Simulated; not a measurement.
# Mn2Ir2N3Cl3, PBEsol: a self-consistent calculation at fixed positions

Program: an electronic-structure code (development build), plane waves with its own PAW datasets. The cell is a stack of two films. It was generated, and needn't be a real material.

## Input

Lengths are in Å, energies in eV and positions fractional. Keys for the starting density, mixing and convergence are left out.

```yaml
crystal:
  lattice:
    - [3.723694, 1.6e-05, -0.000495]
    - [-1.6e-05, -3.828156, -7.0e-06]
    - [-0.002175, 3.0e-05, 16.364409]
  atoms:
    - { symbol: Mn, position: [0.280402, 0.822731, 0.049039] }
    - { symbol: Mn, position: [0.314431, 0.345185, 0.17365] }
    - { symbol: Ir, position: [0.769225, 0.838923, 0.162804] }
    - { symbol: Ir, position: [0.76592, 0.321376, 0.050952] }
    - { symbol: "N", position: [0.559169, 0.185542, 0.307681] }
    - { symbol: "N", position: [0.536878, 0.167413, 0.555728] }
    - { symbol: "N", position: [0.530938, 0.146716, 0.790588] }
    - { symbol: Cl, position: [0.062799, 0.683699, 0.437841] }
    - { symbol: Cl, position: [0.044467, 0.707673, 0.677311] }
    - { symbol: Cl, position: [0.006208, 0.713758, 0.932873] }
kpoints:
  mp_grid: { grid: [5, 5, 2], shift: [0.5, 0.0, 0.0] }
magnetization:
  spin_polarized: false
scf:
  occupations: { method: fermi_dirac }
hamiltonian:
  pseudopotentials: { kind: paw }
  xc: pbesol
basis:
  ecutwfc: 420
```

## Result

- Free energy: -35628.6183 eV per cell, -3562.8618 eV per atom (its zero depends on the PAW datasets)
- Energy extrapolated to zero smearing: -35628.2133 eV per cell
- Valence electrons: 100
- k-points at the start of the run: 26
- Spin: not polarised

Electrons near each atom are the smooth valence density's integral over a sphere (radii in Å: Mn 1.40, Ir 1.40, N 1.02, Cl 1.28). The spheres may overlap, only waves up to 11 Å⁻¹ are summed, and the values aren't ionic charges.

| Atom | Electrons |
|---|---|
| Mn 1 | 14.71 |
| Mn 2 | 14.36 |
| Ir 3 | 15.83 |
| Ir 4 | 15.87 |
| N 5 | 4.04 |
| N 6 | 3.89 |
| N 7 | 3.96 |
| Cl 8 | 5.81 |
| Cl 9 | 5.79 |
| Cl 10 | 6.14 |

Long-wave Fourier components of the smooth valence density, as its integral over the cell times exp(-iG·r), in electrons:

| h k l | d, Å | Re | Im |
|---|---|---|---|
| 0 0 1 | 16.364 | 37.0 | -28.8 |
| 0 0 2 | 8.182 | 9.60 | -36.4 |
| 0 0 3 | 5.455 | -7.40 | -20.0 |
| 0 0 4 | 4.091 | -2.61 | 1.09 |
| 0 1 0 | 3.828 | 1.30 | 3.38 |
| 0 1 -1 | 3.728 | 3.30 | 1.21 |
| 0 1 1 | 3.728 | -3.56 | 3.45 |
| 1 0 0 | 3.724 | -2.19 | 1.17 |
| 1 0 -1 | 3.631 | -1.89 | -3.51 |
| 1 0 1 | 3.631 | 1.09 | 7.76 |
| 0 1 -2 | 3.467 | -1.42 | 6.78 |
| 0 1 2 | 3.467 | -1.92 | 6.36 |
| 1 0 -2 | 3.390 | 5.57 | -4.59 |
| 1 0 2 | 3.389 | 8.16 | 3.10 |

This state isn't known to be the ground state.
